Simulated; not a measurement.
# Ag4Ta2Se8K2, PBE: a self-consistent calculation at fixed positions

Program: an electronic-structure code (development build), plane waves with its own PAW datasets. The cell is a slab in vacuum. It was generated, and needn't be a real material.

## Input

Lengths are in Å, energies in eV and positions fractional. Keys for the starting density, mixing and convergence are left out.

```yaml
crystal:
  lattice:
    - [18.041726, 0.0, 0.0]
    - [0.884494, 5.581785, 0.0]
    - [0.0, 0.0, 20.43178959]
  atoms:
    - { symbol: Ag, position: [0.101636, 0.892327, 0.4684344] }
    - { symbol: Ag, position: [0.454578, 0.212398, 0.59206353] }
    - { symbol: Ta, position: [0.106325, 0.385629, 0.46500808] }
    - { symbol: Ta, position: [0.447163, 0.716291, 0.5859073] }
    - { symbol: Se, position: [0.165626, 0.57244, 0.54228381] }
    - { symbol: Se, position: [0.383287, 0.981535, 0.50222042] }
    - { symbol: K, position: [0.581286, 0.890032, 0.43820179] }
    - { symbol: K, position: [0.326022, 0.512587, 0.43319015] }
    - { symbol: Se, position: [0.687385, 0.809619, 0.56873409] }
    - { symbol: Se, position: [0.858108, 0.718528, 0.47735026] }
    - { symbol: Ag, position: [0.776644, 0.4904, 0.52314251] }
    - { symbol: Ag, position: [0.960715, 0.372962, 0.42946356] }
    - { symbol: Se, position: [0.206069, 0.067319, 0.40793648] }
    - { symbol: Se, position: [0.708075, 0.338346, 0.43660903] }
    - { symbol: Se, position: [0.016986, 0.161411, 0.51209208] }
    - { symbol: Se, position: [0.527191, 0.389243, 0.5358511] }
kpoints:
  mp_grid: { grid: [1, 3, 1], shift: [0.0, 0.0, 0.0] }
magnetization:
  spin_polarized: false
scf:
  occupations: { method: fermi_dirac }
hamiltonian:
  pseudopotentials: { kind: paw }
  xc: pbe
basis:
  ecutwfc: 420
```

## Result

- Free energy: -97048.6351 eV per cell, -6065.5397 eV per atom (its zero depends on the PAW datasets)
- Energy extrapolated to zero smearing: -97048.3962 eV per cell
- Valence electrons: 248
- k-points at the start of the run: 2
- Spin: not polarised

Electrons near each atom are the smooth valence density's integral over a sphere (radii in Å: Ag 1.40, Ta 1.40, Se 1.40, K 1.40). The spheres may overlap, only waves up to 11 Å⁻¹ are summed, and the values aren't ionic charges.

| Atom | Electrons |
|---|---|
| Ag 1 | 18.48 |
| Ag 2 | 18.41 |
| Ta 3 | 11.34 |
| Ta 4 | 11.06 |
| Se 5 | 15.22 |
| Se 6 | 15.05 |
| K 7 | 7.80 |
| K 8 | 7.80 |
| Se 9 | 14.78 |
| Se 10 | 14.92 |
| Ag 11 | 18.22 |
| Ag 12 | 18.20 |
| Se 13 | 14.98 |
| Se 14 | 14.83 |
| Se 15 | 15.63 |
| Se 16 | 15.47 |

Long-wave Fourier components of the smooth valence density, as its integral over the cell times exp(-iG·r), in electrons:

| h k l | d, Å | Re | Im |
|---|---|---|---|
| 0 0 1 | 20.432 | -230 | -3.06 |
| 1 0 0 | 17.819 | 5.31 | -4.96 |
| 1 0 1 | 13.430 | -13.2 | -25.7 |
| 1 0 -1 | 13.430 | -3.92 | 31.8 |
| 0 0 2 | 10.216 | 181 | 6.11 |
| 2 0 0 | 8.910 | 13.6 | -15.8 |
| 1 0 2 | 8.863 | 24.4 | 50.4 |
| 1 0 -2 | 8.863 | 8.97 | -47.4 |
| 2 0 1 | 8.167 | -20.4 | 28.2 |
| 2 0 -1 | 8.167 | -4.34 | 2.12 |
| 0 0 3 | 6.811 | -116 | -8.72 |
| 2 0 2 | 6.715 | 21.7 | -33.3 |
| 2 0 -2 | 6.715 | -3.25 | 7.29 |
| 1 0 3 | 6.362 | -34.1 | -61.4 |

This state isn't known to be the ground state.
